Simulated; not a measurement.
# As2Ni2Ga8, r2SCAN with spin-orbit coupling: a self-consistent calculation at fixed positions

Program: an electronic-structure code (development build), plane waves with its own PAW datasets. The cell is a known structure type with other elements put in, at an estimated volume. It was generated, and needn't be a real material.

## Input

Lengths are in Å, energies in eV and positions fractional. Keys for the starting density, mixing and convergence are left out.

```yaml
crystal:
  lattice:
    - [4.156623, 0.0, 0.0]
    - [2.078311, -7.908627, 0.0]
    - [0.0, 0.0, -6.709797]
  atoms:
    - { symbol: As, position: [0.38404, 0.23192, 0.75] }
    - { symbol: As, position: [0.61596, 0.76808, 0.25] }
    - { symbol: Ni, position: [0.72547, 0.54906, 0.75] }
    - { symbol: Ni, position: [0.27453, 0.45094, 0.25] }
    - { symbol: Ga, position: [0.19004, 0.61992, 0.9473] }
    - { symbol: Ga, position: [0.80996, 0.38008, 0.4473] }
    - { symbol: Ga, position: [0.80996, 0.38008, 0.0527] }
    - { symbol: Ga, position: [0.19004, 0.61992, 0.5527] }
    - { symbol: Ga, position: [0.578, 0.844, 0.75] }
    - { symbol: Ga, position: [0.422, 0.156, 0.25] }
    - { symbol: Ga, position: [0.0, 0.0, 0.0] }
    - { symbol: Ga, position: [0.0, 0.0, 0.5] }
kpoints:
  mp_grid: { grid: [5, 3, 3], shift: [0.5, 0.5, 0.0] }
magnetization:
  noncollinear: true
  spin_orbit: true
scf:
  occupations: { method: fermi_dirac }
hamiltonian:
  pseudopotentials: { kind: paw_fr }
  xc: r2scan
basis:
  ecutwfc: 500
```

## Result

- Free energy: -51711.0339 eV per cell, -4309.2528 eV per atom (its zero depends on the PAW datasets)
- Energy extrapolated to zero smearing: -51710.9181 eV per cell
- Valence electrons: 170
- k-points at the start of the run: 16
- Spin: spinor wavefunctions, with every site's spin moment under 0.01 μB

Electrons near each atom are the smooth valence density's integral over a sphere (radii in Å: As 1.40, Ni 1.38, Ga 1.40). The spheres may overlap, only waves up to 11 Å⁻¹ are summed, and the values aren't ionic charges.

| Atom | Electrons |
|---|---|
| As 1 | 13.68 |
| As 2 | 13.68 |
| Ni 3 | 17.89 |
| Ni 4 | 17.89 |
| Ga 5 | 12.04 |
| Ga 6 | 12.04 |
| Ga 7 | 12.04 |
| Ga 8 | 12.04 |
| Ga 9 | 11.92 |
| Ga 10 | 11.92 |
| Ga 11 | 11.76 |
| Ga 12 | 11.76 |

Long-wave Fourier components of the smooth valence density, as its integral over the cell times exp(-iG·r), in electrons:

| h k l | d, Å | Re | Im |
|---|---|---|---|
| 0 1 0 | 7.909 | -27.3 | 0.00 |
| 0 1 1 | 5.117 | -13.0 | 0.00 |
| 0 1 -1 | 5.117 | 13.0 | 0.00 |
| 1 0 0 | 4.020 | -4.54 | 0.00 |
| 1 1 0 | 4.020 | -4.54 | 0.00 |
| 0 2 0 | 3.954 | 17.5 | 0.00 |
| 1 0 1 | 3.449 | -11.6 | 0.00 |
| 1 0 -1 | 3.449 | 11.6 | 0.00 |
| 1 1 1 | 3.449 | 11.6 | 0.00 |
| 1 1 -1 | 3.449 | -11.6 | 0.00 |
| 0 2 1 | 3.407 | 16.3 | 0.00 |
| 0 2 -1 | 3.407 | -16.3 | 0.00 |
| 0 0 2 | 3.355 | -19.9 | 0.00 |
| 1 2 0 | 3.264 | 7.64 | 0.00 |

This state isn't known to be the ground state.
